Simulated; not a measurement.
# O12B4Ni4, PBE +U: a self-consistent calculation at fixed positions

Program: an electronic-structure code (development build), plane waves with its own PAW datasets. The cell is a known structure type with other elements put in, at an estimated volume. It was generated, and needn't be a real material.

## Input

Lengths are in Å, energies in eV and positions fractional. Keys for the starting density, mixing and convergence are left out.

```yaml
crystal:
  lattice:
    - [2.19927961, 0.0, -5.45621303]
    - [1.09963931, -3.59683046, 0.0]
    - [2.19927961, 0.0, 5.45621303]
  atoms:
    - { symbol: O, position: [0.4115, 0.854, 0.6615] }
    - { symbol: O, position: [0.9115, 0.854, 0.1615] }
    - { symbol: O, position: [0.0885, 0.146, 0.8385] }
    - { symbol: O, position: [0.5885, 0.146, 0.3385] }
    - { symbol: B, position: [0.0, 0.0, 0.0] }
    - { symbol: B, position: [0.5, 0.0, 0.5] }
    - { symbol: B, position: [0.25, 0.0, 0.75] }
    - { symbol: B, position: [0.75, 0.0, 0.25] }
    - { symbol: O, position: [0.461, 0.274, 0.902] }
    - { symbol: O, position: [0.961, 0.274, 0.402] }
    - { symbol: O, position: [0.348, 0.726, 0.289] }
    - { symbol: O, position: [0.848, 0.726, 0.789] }
    - { symbol: O, position: [0.039, 0.726, 0.598] }
    - { symbol: O, position: [0.539, 0.726, 0.098] }
    - { symbol: O, position: [0.152, 0.274, 0.211] }
    - { symbol: O, position: [0.652, 0.274, 0.711] }
    - { symbol: Ni, position: [0.2515, 0.494, 0.0015], spin: -0.42 }
    - { symbol: Ni, position: [0.7515, 0.494, 0.5015], spin: -0.42 }
    - { symbol: Ni, position: [0.2485, 0.506, 0.4985], spin: 0.42 }
    - { symbol: Ni, position: [0.7485, 0.506, 0.9985], spin: 0.42 }
kpoints:
  mp_grid: { grid: [5, 5, 5], shift: [0.0, 0.0, 0.0] }
magnetization:
  spin_polarized: true
scf:
  occupations: { method: fermi_dirac }
  lower_state_search: "off"
hamiltonian:
  pseudopotentials: { kind: paw }
  xc: pbe
  hubbard: { projectors: atomic, sites: [{ species: Ni, l: d, u_eff: 4.77 }] }
basis:
  ecutwfc: 420
```

## Result

- Free energy: -30717.1063 eV per cell, -1535.8553 eV per atom (its zero depends on the PAW datasets)
- Valence electrons: 156
- Spin: collinear
- Total spin moment of the cell: about 0.0 μB

Electrons near each atom are the smooth valence density's integral over a sphere (radii in Å: O 0.95, B 1.15, Ni 1.38). The spheres may overlap, only waves up to 11 Å⁻¹ are summed, and the values aren't ionic charges. The spin moments are the program's own, from other spheres that don't overlap.

| Atom | Electrons | Spin moment, μB |
|---|---|---|
| O 1 | 6.46 | 0.12 |
| O 2 | 6.46 | 0.12 |
| O 3 | 6.46 | -0.12 |
| O 4 | 6.46 | -0.12 |
| B 5 | 6.53 | 0.00 |
| B 6 | 6.53 | 0.00 |
| B 7 | 6.53 | 0.00 |
| B 8 | 6.53 | 0.00 |
| O 9 | 6.39 | -0.02 |
| O 10 | 6.39 | -0.02 |
| O 11 | 6.39 | 0.02 |
| O 12 | 6.39 | 0.02 |
| O 13 | 6.39 | 0.02 |
| O 14 | 6.39 | 0.02 |
| O 15 | 6.39 | -0.02 |
| O 16 | 6.39 | -0.02 |
| Ni 17 | 23.11 | -0.84 |
| Ni 18 | 23.11 | -0.84 |
| Ni 19 | 23.11 | 0.84 |
| Ni 20 | 23.11 | 0.84 |

Long-wave Fourier components of the smooth valence density, as its integral over the cell times exp(-iG·r), in electrons:

| h k l | d, Å | Re | Im |
|---|---|---|---|
| 0 1 0 | 3.597 | -46.0 | 0.00 |
| 1 1 -1 | 3.003 | -3.45 | 0.00 |
| 1 -1 -1 | 3.003 | 3.45 | 0.00 |
| 2 0 -2 | 2.728 | -39.2 | 0.00 |
| 2 1 -2 | 2.174 | 36.2 | 0.00 |
| 2 -1 -2 | 2.174 | 36.2 | 0.00 |
| 1 0 1 | 2.103 | -3.75 | 0.00 |
| 1 1 1 | 2.103 | -3.75 | 0.00 |
| 0 0 2 | 1.962 | 29.5 | 0.00 |
| 2 0 0 | 1.962 | -29.5 | 0.00 |
| 0 1 2 | 1.962 | -29.5 | 0.00 |
| 2 1 0 | 1.962 | 29.5 | 0.00 |
| 0 2 0 | 1.798 | 16.6 | 0.00 |
| 1 2 -1 | 1.708 | -8.84 | 0.00 |

This state isn't known to be the ground state.
